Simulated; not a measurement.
# CaRb3Be2F8, PBE: a self-consistent calculation at fixed positions

Program: an electronic-structure code (development build), plane waves with its own PAW datasets. The cell is a known structure type with other elements put in, at an estimated volume. It was generated, and needn't be a real material.

## Input

Lengths are in Å, energies in eV and positions fractional. Keys for the starting density, mixing and convergence are left out.

```yaml
crystal:
  lattice:
    - [5.762548, 0.0, 0.0]
    - [-2.881274, 4.990515, 0.0]
    - [0.0, 0.0, 7.500743]
  atoms:
    - { symbol: Ca, position: [0.0, 0.0, 0.0] }
    - { symbol: Rb, position: [0.0, 0.0, 0.5] }
    - { symbol: Rb, position: [0.3333, 0.6667, 0.145] }
    - { symbol: Rb, position: [0.6667, 0.3333, 0.855] }
    - { symbol: Be, position: [0.3333, 0.6667, 0.743] }
    - { symbol: Be, position: [0.6667, 0.3333, 0.257] }
    - { symbol: F, position: [0.3333, 0.6667, 0.542] }
    - { symbol: F, position: [0.6667, 0.3333, 0.458] }
    - { symbol: F, position: [0.188, 0.812, 0.827] }
    - { symbol: F, position: [0.188, 0.376, 0.827] }
    - { symbol: F, position: [0.624, 0.812, 0.827] }
    - { symbol: F, position: [0.812, 0.188, 0.173] }
    - { symbol: F, position: [0.376, 0.188, 0.173] }
    - { symbol: F, position: [0.812, 0.624, 0.173] }
kpoints:
  mp_grid: { grid: [4, 4, 3], shift: [0.0, 0.0, 0.5] }
magnetization:
  spin_polarized: false
scf:
  occupations: { method: methfessel_paxton, width: 0.1062 }
  lower_state_search: "off"
hamiltonian:
  pseudopotentials: { kind: paw }
  xc: pbe
basis:
  ecutwfc: 420
```

## Result

- Free energy: -18289.3326 eV per cell, -1306.3809 eV per atom (its zero depends on the PAW datasets)
- Energy extrapolated to zero smearing: -18289.3352 eV per cell
- Valence electrons: 97
- k-points at the start of the run: 17
- Spin: not polarised

Electrons near each atom are the smooth valence density's integral over a sphere (radii in Å: Ca 1.40, Rb 1.40, Be 1.31, F 0.96). The spheres may overlap, only waves up to 11 Å⁻¹ are summed, and the values aren't ionic charges.

| Atom | Electrons |
|---|---|
| Ca 1 | 8.65 |
| Rb 2 | 7.46 |
| Rb 3 | 7.51 |
| Rb 4 | 7.51 |
| Be 5 | 5.63 |
| Be 6 | 5.63 |
| F 7 | 6.75 |
| F 8 | 6.75 |
| F 9 | 6.78 |
| F 10 | 6.78 |
| F 11 | 6.78 |
| F 12 | 6.78 |
| F 13 | 6.78 |
| F 14 | 6.78 |

Long-wave Fourier components of the smooth valence density, as its integral over the cell times exp(-iG·r), in electrons:

| h k l | d, Å | Re | Im |
|---|---|---|---|
| 0 0 1 | 7.501 | 16.0 | 0.00 |
| 1 0 0 | 4.990 | 0.62 | 0.00 |
| 0 1 0 | 4.990 | 0.62 | 0.00 |
| 1 -1 0 | 4.990 | 0.60 | 0.00 |
| 1 0 1 | 4.155 | 13.3 | 0.00 |
| 1 0 -1 | 4.155 | -5.03 | 0.00 |
| 0 1 1 | 4.155 | -5.03 | 0.00 |
| 0 1 -1 | 4.155 | 13.3 | 0.00 |
| 1 -1 1 | 4.155 | -5.02 | 0.00 |
| 1 -1 -1 | 4.155 | 13.3 | 0.00 |
| 0 0 2 | 3.750 | -2.14 | 0.00 |
| 0 1 2 | 2.998 | 7.66 | 0.00 |
| 0 1 -2 | 2.998 | 4.67 | 0.00 |
| 1 0 2 | 2.998 | 4.67 | 0.00 |

This state isn't known to be the ground state.
